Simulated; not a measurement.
# N2SbTh2, PBE: a self-consistent calculation at fixed positions

Program: an electronic-structure code (development build), plane waves with its own PAW datasets. The cell is strained, with displaced atoms. It was generated, and needn't be a real material.

## Input

Lengths are in Å, energies in eV and positions fractional. Keys for the starting density, mixing and convergence are left out.

```yaml
crystal:
  lattice:
    - [0.039376, 4.016388, -0.037012]
    - [4.105376, 0.039376, -0.034634]
    - [2.130413, 2.089904, -6.871024]
  atoms:
    - { symbol: "N", position: [0.24461, 0.767921, 0.49289] }
    - { symbol: "N", position: [0.759804, 0.276343, 0.488074] }
    - { symbol: Sb, position: [0.967158, 0.004211, 0.007448] }
    - { symbol: Th, position: [0.348359, 0.365784, 0.307367] }
    - { symbol: Th, position: [0.625303, 0.675144, 0.672254] }
kpoints:
  mp_grid: { grid: [5, 5, 3], shift: [0.0, 0.0, 0.5] }
magnetization:
  spin_polarized: false
scf:
  occupations: { method: methfessel_paxton, width: 0.0984 }
  lower_state_search: "off"
hamiltonian:
  pseudopotentials: { kind: paw }
  xc: pbe
basis:
  ecutwfc: 420
```

## Result

- Free energy: -33727.1167 eV per cell, -6745.4233 eV per atom (its zero depends on the PAW datasets)
- Energy extrapolated to zero smearing: -33727.1164 eV per cell
- Valence electrons: 49
- k-points at the start of the run: 38
- Spin: not polarised

Electrons near each atom are the smooth valence density's integral over a sphere (radii in Å: N 1.02, Sb 1.40, Th 1.40). The spheres may overlap, only waves up to 11 Å⁻¹ are summed, and the values aren't ionic charges.

| Atom | Electrons |
|---|---|
| N 1 | 4.94 |
| N 2 | 4.93 |
| Sb 3 | 13.09 |
| Th 4 | 8.65 |
| Th 5 | 8.65 |

Long-wave Fourier components of the smooth valence density, as its integral over the cell times exp(-iG·r), in electrons:

| h k l | d, Å | Re | Im |
|---|---|---|---|
| 0 0 1 | 6.834 | -3.94 | -1.70 |
| 0 1 1 | 3.949 | 4.74 | -0.39 |
| 0 1 0 | 3.913 | 3.98 | 0.59 |
| 1 0 1 | 3.872 | 5.40 | 0.98 |
| 1 0 0 | 3.834 | 3.44 | 1.56 |
| 0 0 2 | 3.417 | 11.1 | -0.81 |
| 0 1 2 | 3.075 | 17.1 | -1.08 |
| 1 0 2 | 3.040 | 16.8 | 2.69 |
| 0 1 -1 | 3.024 | 16.8 | -1.37 |
| 1 0 -1 | 2.986 | 15.5 | 2.37 |
| 1 1 1 | 2.898 | 8.82 | 1.92 |
| 1 -1 0 | 2.843 | 8.24 | 2.56 |
| 1 1 2 | 2.692 | 11.0 | 0.19 |
| 1 1 0 | 2.645 | 12.3 | 0.51 |

This state isn't known to be the ground state.
